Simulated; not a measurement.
# LaCo2B2, PBE: a self-consistent calculation at fixed positions

Program: an electronic-structure code (development build), plane waves with its own PAW datasets. The cell is strained, with displaced atoms. It was generated, and needn't be a real material.

## Input

Lengths are in Å, energies in eV and positions fractional. Keys for the starting density, mixing and convergence are left out.

```yaml
crystal:
  lattice:
    - [0.010488, 3.586589, -0.003476]
    - [3.590034, 0.010488, 0.002126]
    - [1.797258, 1.803448, -5.036831]
  atoms:
    - { symbol: La, position: [0.011759, 0.999004, 0.999499] }
    - { symbol: Co, position: [0.724153, 0.23513, 0.503842] }
    - { symbol: Co, position: [0.258444, 0.719907, 0.512838] }
    - { symbol: B, position: [0.381039, 0.323058, 0.293265] }
    - { symbol: B, position: [0.643812, 0.564234, 0.727415] }
kpoints:
  mp_grid: { grid: [5, 5, 4], shift: [0.0, 0.0, 0.0] }
magnetization:
  spin_polarized: false
scf:
  occupations: { method: fermi_dirac }
  lower_state_search: "off"
hamiltonian:
  pseudopotentials: { kind: paw }
  xc: pbe
basis:
  ecutwfc: 420
```

## Result

- Free energy: -16815.7518 eV per cell, -3363.1504 eV per atom (its zero depends on the PAW datasets)
- Energy extrapolated to zero smearing: -16815.7101 eV per cell
- Valence electrons: 51
- k-points at the start of the run: 51
- Spin: not polarised

Electrons near each atom are the smooth valence density's integral over a sphere (radii in Å: La 1.40, Co 1.39, B 1.15). The spheres may overlap, only waves up to 11 Å⁻¹ are summed, and the values aren't ionic charges.

| Atom | Electrons |
|---|---|
| La 1 | 8.39 |
| Co 2 | 17.33 |
| Co 3 | 17.23 |
| B 4 | 2.90 |
| B 5 | 2.90 |

Long-wave Fourier components of the smooth valence density, as its integral over the cell times exp(-iG·r), in electrons:

| h k l | d, Å | Re | Im |
|---|---|---|---|
| 0 0 1 | 5.036 | -23.8 | 1.68 |
| 0 1 0 | 3.383 | 1.34 | -1.01 |
| 1 0 1 | 3.381 | 6.61 | -0.07 |
| 0 1 1 | 3.380 | 3.75 | -0.42 |
| 1 0 0 | 3.377 | -0.27 | -0.33 |
| 1 1 1 | 2.545 | -17.7 | -3.01 |
| 1 -1 0 | 2.530 | -17.8 | 0.81 |
| 0 0 2 | 2.518 | 23.5 | -2.11 |
| 0 1 -1 | 2.454 | 5.69 | 0.97 |
| 1 0 2 | 2.453 | 0.59 | -0.36 |
| 0 1 2 | 2.451 | 4.50 | 0.43 |
| 1 0 -1 | 2.449 | 5.96 | -0.03 |
| 1 1 2 | 2.272 | 22.5 | 1.69 |
| 1 1 0 | 2.271 | 22.9 | 3.97 |

This state isn't known to be the ground state.
